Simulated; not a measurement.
# N8, Hartree-Fock: a self-consistent calculation at fixed positions

Program: an electronic-structure code (development build), plane waves with its own PAW datasets. The cell is strained, with displaced atoms. It was generated, and needn't be a real material.

## Input

Lengths are in Å, energies in eV and positions fractional. Keys for the starting density, mixing and convergence are left out.

```yaml
crystal:
  lattice:
    - [5.59753598, 0.05200705, -0.04418564]
    - [0.05200705, 5.64669507, -0.00568602]
    - [-0.04418564, -0.00568602, 5.74677786]
  atoms:
    - { symbol: "N", position: [0.0494741, 0.05315728, 0.04903205] }
    - { symbol: "N", position: [0.44714692, 0.95033014, 0.54733687] }
    - { symbol: "N", position: [0.55234457, 0.46378187, 0.93654546] }
    - { symbol: "N", position: [0.95519929, 0.54256933, 0.44415057] }
    - { symbol: "N", position: [0.93619879, 0.93753644, 0.94510225] }
    - { symbol: "N", position: [0.55885202, 0.05970635, 0.4483403] }
    - { symbol: "N", position: [0.45101409, 0.54215846, 0.06464427] }
    - { symbol: "N", position: [0.05022801, 0.45038065, 0.56625231] }
kpoints:
  mp_grid: { grid: [2, 2, 2], shift: [0, 0, 0] }
magnetization:
  spin_polarized: false
scf:
  occupations: { method: methfessel_paxton, width: 0.014 }
hamiltonian:
  pseudopotentials: { kind: paw }
  xc: hf
basis:
  ecutwfc: 420
```

## Result

The hybrid ran on the mesh above. Its free energy and density were then corrected to a 3×3×3 mesh, by adding the change that a PBE run showed between the two meshes.

- Free energy: -3020.6469 eV per cell, -377.5809 eV per atom (its zero depends on the PAW datasets)
- Valence electrons: 40
- k-points at the start of the run: 8
- Spin: not polarised

Electrons near each atom are the smooth valence density's integral over a sphere (radii in Å: N 1.02). The spheres may overlap, only waves up to 11 Å⁻¹ are summed, and the values aren't ionic charges.

| Atom | Electrons |
|---|---|
| N 1 | 5.57 |
| N 2 | 5.69 |
| N 3 | 5.81 |
| N 4 | 5.88 |
| N 5 | 5.57 |
| N 6 | 5.69 |
| N 7 | 5.81 |
| N 8 | 5.88 |

Long-wave Fourier components of the smooth valence density, as its integral over the cell times exp(-iG·r), in electrons:

| h k l | d, Å | Re | Im |
|---|---|---|---|
| 0 0 1 | 5.746 | -0.12 | 0.28 |
| 0 1 0 | 5.646 | -0.53 | -0.05 |
| 1 0 0 | 5.596 | 0.03 | 0.47 |
| 1 0 -1 | 4.041 | 0.28 | -0.07 |
| 0 1 -1 | 4.031 | -0.04 | 0.80 |
| 0 1 1 | 4.024 | -0.22 | 0.48 |
| 1 1 0 | 4.012 | -0.18 | 0.45 |
| 1 0 1 | 3.978 | 0.00 | 0.74 |
| 1 -1 0 | 3.938 | 0.09 | 0.33 |
| 1 1 -1 | 3.309 | 22.6 | 0.22 |
| 1 1 1 | 3.271 | 22.7 | -0.32 |
| 1 -1 -1 | 3.263 | 23.7 | -0.02 |
| 1 -1 1 | 3.234 | 23.6 | 0.16 |
| 0 0 2 | 2.873 | 18.5 | 0.00 |

This state isn't known to be the ground state.
